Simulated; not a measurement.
# Fe2O6Ba2, PBE: a self-consistent calculation at fixed positions

Program: an electronic-structure code (development build), plane waves with its own PAW datasets. The cell matches entry 4124844 of the Crystallography Open Database, at 0.994 times its volume per atom.

## Input

Lengths are in Å, energies in eV and positions fractional. Keys for the starting density, mixing and convergence are left out.

```yaml
crystal:
  lattice:
    - [4.01130643, 0.0, 0.0]
    - [0.0, 8.02261287, 0.0]
    - [0.0, 0.0, 4.01130643]
  atoms:
    - { symbol: Fe, position: [0.5, 0.25, 0.5] }
    - { symbol: Fe, position: [0.5, 0.75, 0.5] }
    - { symbol: O, position: [0.5, 0.25, 0.0] }
    - { symbol: O, position: [0.5, 0.75, 0.0] }
    - { symbol: O, position: [0.0, 0.25, 0.5] }
    - { symbol: O, position: [0.0, 0.75, 0.5] }
    - { symbol: O, position: [0.5, 0.0, 0.5] }
    - { symbol: O, position: [0.5, 0.5, 0.5] }
    - { symbol: Ba, position: [0.0, 0.0, 0.0] }
    - { symbol: Ba, position: [0.0, 0.5, 0.0] }
kpoints:
  mp_grid: { grid: [5, 3, 5], shift: [0.0, 0.0, 0.0] }
magnetization:
  spin_polarized: true
scf:
  occupations: { method: fermi_dirac, width: 0.0713 }
hamiltonian:
  pseudopotentials: { kind: paw }
  xc: pbe
basis:
  ecutwfc: 420
```

## Result

- Free energy: -24268.8298 eV per cell, -2426.8830 eV per atom (its zero depends on the PAW datasets)
- Energy extrapolated to zero smearing: -24268.8093 eV per cell
- Valence electrons: 88
- k-points at the start of the run: 12
- Spin: collinear
- Total spin moment of the cell: about 7.5 μB

Electrons near each atom are the smooth valence density's integral over a sphere (radii in Å: Fe 1.40, O 0.95, Ba 1.40). The spheres may overlap, only waves up to 11 Å⁻¹ are summed, and the values aren't ionic charges. The spin moments are the program's own, from other spheres that don't overlap.

| Atom | Electrons | Spin moment, μB |
|---|---|---|
| Fe 1 | 15.94 | 2.95 |
| Fe 2 | 15.94 | 2.95 |
| O 3 | 5.61 | 0.16 |
| O 4 | 5.61 | 0.16 |
| O 5 | 5.61 | 0.16 |
| O 6 | 5.61 | 0.16 |
| O 7 | 5.61 | 0.18 |
| O 8 | 5.61 | 0.18 |
| Ba 9 | 7.41 | 0.01 |
| Ba 10 | 7.41 | 0.01 |

Long-wave Fourier components of the smooth valence density, as its integral over the cell times exp(-iG·r), in electrons:

| h k l | d, Å | Re | Im |
|---|---|---|---|
| 0 2 0 | 4.011 | -25.2 | 0.00 |
| 0 0 1 | 4.011 | -25.2 | 0.00 |
| 1 0 0 | 4.011 | -25.2 | 0.00 |
| 0 2 1 | 2.836 | 19.1 | 0.00 |
| 0 2 -1 | 2.836 | 19.1 | 0.00 |
| 1 2 0 | 2.836 | 19.1 | 0.00 |
| 1 -2 0 | 2.836 | 19.1 | 0.00 |
| 1 0 1 | 2.836 | 19.2 | 0.00 |
| 1 0 -1 | 2.836 | 19.2 | 0.00 |
| 1 2 1 | 2.316 | 6.29 | 0.00 |
| 1 2 -1 | 2.316 | 6.29 | 0.00 |
| 1 -2 1 | 2.316 | 6.29 | 0.00 |
| 1 -2 -1 | 2.316 | 6.29 | 0.00 |
| 0 4 0 | 2.006 | 36.6 | 0.00 |

This state isn't known to be the ground state.
